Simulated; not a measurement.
# Ru5Sr, PBEsol: a self-consistent calculation at fixed positions

Program: an electronic-structure code (development build), plane waves with its own PAW datasets. The cell is a known structure type with other elements put in, then strained and with its atoms displaced. It was generated, and needn't be a real material.

## Input

Lengths are in Å, energies in eV and positions fractional. Keys for the starting density, mixing and convergence are left out.

```yaml
crystal:
  lattice:
    - [2.873598, 4.948141, -0.029415]
    - [-2.761772, 4.883578, -0.08242]
    - [0.043258, -0.052695, 4.310303]
  atoms:
    - { symbol: Ru, position: [0.29205, 0.37424, 0.013351] }
    - { symbol: Ru, position: [0.683676, 0.637464, 0.010804] }
    - { symbol: Ru, position: [0.524445, 0.468521, 0.517141] }
    - { symbol: Ru, position: [0.515682, 0.001672, 0.473487] }
    - { symbol: Ru, position: [0.03126, 0.490814, 0.504372] }
    - { symbol: Sr, position: [0.002584, 0.978056, 0.955551] }
kpoints:
  mp_grid: { grid: [4, 4, 4], shift: [0.5, 0.0, 0.5] }
magnetization:
  spin_polarized: false
scf:
  occupations: { method: gaussian, width: 0.0288 }
  lower_state_search: "off"
hamiltonian:
  pseudopotentials: { kind: paw }
  xc: pbesol
basis:
  ecutwfc: 420
```

## Result

- Free energy: -32570.1742 eV per cell, -5428.3624 eV per atom (its zero depends on the PAW datasets)
- Energy extrapolated to zero smearing: -32570.1715 eV per cell
- Valence electrons: 90
- k-points at the start of the run: 32
- Spin: not polarised

Electrons near each atom are the smooth valence density's integral over a sphere (radii in Å: Ru 1.40, Sr 1.40). The spheres may overlap, only waves up to 11 Å⁻¹ are summed, and the values aren't ionic charges.

| Atom | Electrons |
|---|---|
| Ru 1 | 15.09 |
| Ru 2 | 14.94 |
| Ru 3 | 15.00 |
| Ru 4 | 14.93 |
| Ru 5 | 15.10 |
| Sr 6 | 8.09 |

Long-wave Fourier components of the smooth valence density, as its integral over the cell times exp(-iG·r), in electrons:

| h k l | d, Å | Re | Im |
|---|---|---|---|
| 1 0 0 | 4.937 | -14.6 | -0.06 |
| 1 1 0 | 4.914 | -18.0 | 4.22 |
| 0 1 0 | 4.839 | -23.2 | -1.82 |
| 0 0 1 | 4.309 | -5.86 | -0.45 |
| 1 1 -1 | 3.279 | 5.29 | -7.51 |
| 0 1 -1 | 3.265 | 1.15 | 4.56 |
| 1 0 1 | 3.255 | 8.03 | 1.66 |
| 1 0 -1 | 3.238 | 8.22 | -3.92 |
| 1 1 1 | 3.202 | 5.23 | 1.82 |
| 0 1 1 | 3.173 | 0.95 | 3.21 |
| 2 1 0 | 2.861 | 13.5 | 4.71 |
| 1 -1 0 | 2.817 | 11.3 | 1.24 |
| 1 2 0 | 2.804 | 12.6 | -0.67 |
| 2 0 0 | 2.469 | 13.7 | -8.85 |

This state isn't known to be the ground state.
